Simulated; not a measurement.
# Cl8Pd4, LDA with spin-orbit coupling: a self-consistent calculation at fixed positions

Program: an electronic-structure code (development build), plane waves with its own PAW datasets. The cell is a known structure type with other elements put in, at an estimated volume. It was generated, and needn't be a real material.

## Input

Lengths are in Å, energies in eV and positions fractional. Keys for the starting density, mixing and convergence are left out.

```yaml
crystal:
  lattice:
    - [5.767922, 0.0, 0.0]
    - [0.0, 7.414668, 0.0]
    - [-1.382723, 0.0, 5.759455]
  atoms:
    - { symbol: Cl, position: [0.017, 0.085, 0.269] }
    - { symbol: Cl, position: [0.983, 0.585, 0.231] }
    - { symbol: Cl, position: [0.983, 0.915, 0.731] }
    - { symbol: Cl, position: [0.017, 0.415, 0.769] }
    - { symbol: Cl, position: [0.54, 0.332, 0.263] }
    - { symbol: Cl, position: [0.46, 0.832, 0.237] }
    - { symbol: Cl, position: [0.46, 0.668, 0.737] }
    - { symbol: Cl, position: [0.54, 0.168, 0.763] }
    - { symbol: Pd, position: [0.236, 0.628, 0.997] }
    - { symbol: Pd, position: [0.764, 0.128, 0.503] }
    - { symbol: Pd, position: [0.764, 0.372, 0.003] }
    - { symbol: Pd, position: [0.236, 0.872, 0.497] }
kpoints:
  mp_grid: { grid: [3, 3, 3], shift: [0.0, 0.5, 0.5] }
magnetization:
  noncollinear: true
  spin_orbit: true
scf:
  occupations: { method: fermi_dirac }
hamiltonian:
  pseudopotentials: { kind: paw_fr }
  xc: lda
basis:
  ecutwfc: 420
```

## Result

- Free energy: -35744.3636 eV per cell, -2978.6970 eV per atom (its zero depends on the PAW datasets)
- Energy extrapolated to zero smearing: -35744.3622 eV per cell
- Valence electrons: 128
- k-points at the start of the run: 10
- Spin: spinor wavefunctions, with every site's spin moment under 0.01 μB

Electrons near each atom are the smooth valence density's integral over a sphere (radii in Å: Cl 1.28, Pd 1.40). The spheres may overlap, only waves up to 11 Å⁻¹ are summed, and the values aren't ionic charges.

| Atom | Electrons |
|---|---|
| Cl 1 | 6.31 |
| Cl 2 | 6.31 |
| Cl 3 | 6.31 |
| Cl 4 | 6.31 |
| Cl 5 | 6.31 |
| Cl 6 | 6.31 |
| Cl 7 | 6.31 |
| Cl 8 | 6.31 |
| Pd 9 | 17.62 |
| Pd 10 | 17.62 |
| Pd 11 | 17.62 |
| Pd 12 | 17.62 |

Long-wave Fourier components of the smooth valence density, as its integral over the cell times exp(-iG·r), in electrons:

| h k l | d, Å | Re | Im |
|---|---|---|---|
| 1 0 0 | 5.609 | 6.07 | 0.00 |
| 0 1 1 | 4.548 | -41.7 | 0.00 |
| 0 1 -1 | 4.548 | -41.7 | 0.00 |
| 1 1 0 | 4.473 | 44.8 | 0.00 |
| 1 -1 0 | 4.473 | -44.8 | 0.00 |
| 1 1 -1 | 3.902 | -1.33 | 0.00 |
| 1 -1 -1 | 3.902 | -1.33 | 0.00 |
| 0 2 0 | 3.707 | -2.56 | 0.00 |
| 1 1 1 | 3.252 | -8.98 | 0.00 |
| 1 -1 1 | 3.252 | -8.98 | 0.00 |
| 0 2 1 | 3.117 | 0.68 | 0.00 |
| 0 2 -1 | 3.117 | -0.68 | 0.00 |
| 1 2 0 | 3.093 | 13.7 | 0.00 |
| 1 -2 0 | 3.093 | 13.7 | 0.00 |

This state isn't known to be the ground state.
